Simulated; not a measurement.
# SP2Mn2, PBE: a self-consistent calculation at fixed positions

Program: an electronic-structure code (development build), plane waves with its own PAW datasets. The cell is a known structure type with other elements put in, at an estimated volume. It was generated, and needn't be a real material.

## Input

Lengths are in Å, energies in eV and positions fractional. Keys for the starting density, mixing and convergence are left out.

```yaml
crystal:
  lattice:
    - [1.974796, 3.420444, 0.0]
    - [-1.974796, 3.420444, 0.0]
    - [0.0, 0.0, 6.705632]
  atoms:
    - { symbol: S, position: [0.0, 0.0, 0.0] }
    - { symbol: P, position: [0.3333, 0.3334, 0.26] }
    - { symbol: P, position: [0.6667, 0.6666, 0.74] }
    - { symbol: Mn, position: [0.3333, 0.3334, 0.62] }
    - { symbol: Mn, position: [0.6667, 0.6666, 0.38] }
kpoints:
  mp_grid: { grid: [5, 5, 3], shift: [0.0, 0.0, 0.5] }
magnetization:
  spin_polarized: false
scf:
  occupations: { method: fermi_dirac }
  lower_state_search: "off"
hamiltonian:
  pseudopotentials: { kind: paw }
  xc: pbe
basis:
  ecutwfc: 420
```

## Result

- Free energy: -10208.7331 eV per cell, -2041.7466 eV per atom (its zero depends on the PAW datasets)
- Energy extrapolated to zero smearing: -10208.5814 eV per cell
- Valence electrons: 46
- k-points at the start of the run: 24
- Spin: not polarised

Electrons near each atom are the smooth valence density's integral over a sphere (radii in Å: S 1.32, P 1.39, Mn 1.40). The spheres may overlap, only waves up to 11 Å⁻¹ are summed, and the values aren't ionic charges.

| Atom | Electrons |
|---|---|
| S 1 | 4.95 |
| P 2 | 4.49 |
| P 3 | 4.49 |
| Mn 4 | 14.48 |
| Mn 5 | 14.48 |

Long-wave Fourier components of the smooth valence density, as its integral over the cell times exp(-iG·r), in electrons:

| h k l | d, Å | Re | Im |
|---|---|---|---|
| 0 0 1 | 6.706 | -15.5 | 0.00 |
| 0 1 0 | 3.420 | -10.3 | 0.00 |
| 1 0 0 | 3.420 | -10.3 | 0.00 |
| 1 1 0 | 3.420 | -10.3 | 0.00 |
| 0 0 2 | 3.353 | 0.30 | 0.00 |
| 0 1 1 | 3.047 | 19.7 | 0.00 |
| 0 1 -1 | 3.047 | 1.14 | 0.00 |
| 1 1 1 | 3.047 | 1.13 | 0.00 |
| 1 1 -1 | 3.047 | 19.7 | 0.00 |
| 1 0 1 | 3.047 | 19.7 | 0.00 |
| 1 0 -1 | 3.047 | 1.13 | 0.00 |
| 0 1 2 | 2.394 | -13.1 | 0.00 |
| 0 1 -2 | 2.394 | 16.7 | 0.00 |
| 1 0 2 | 2.394 | -13.1 | 0.00 |

This state isn't known to be the ground state.
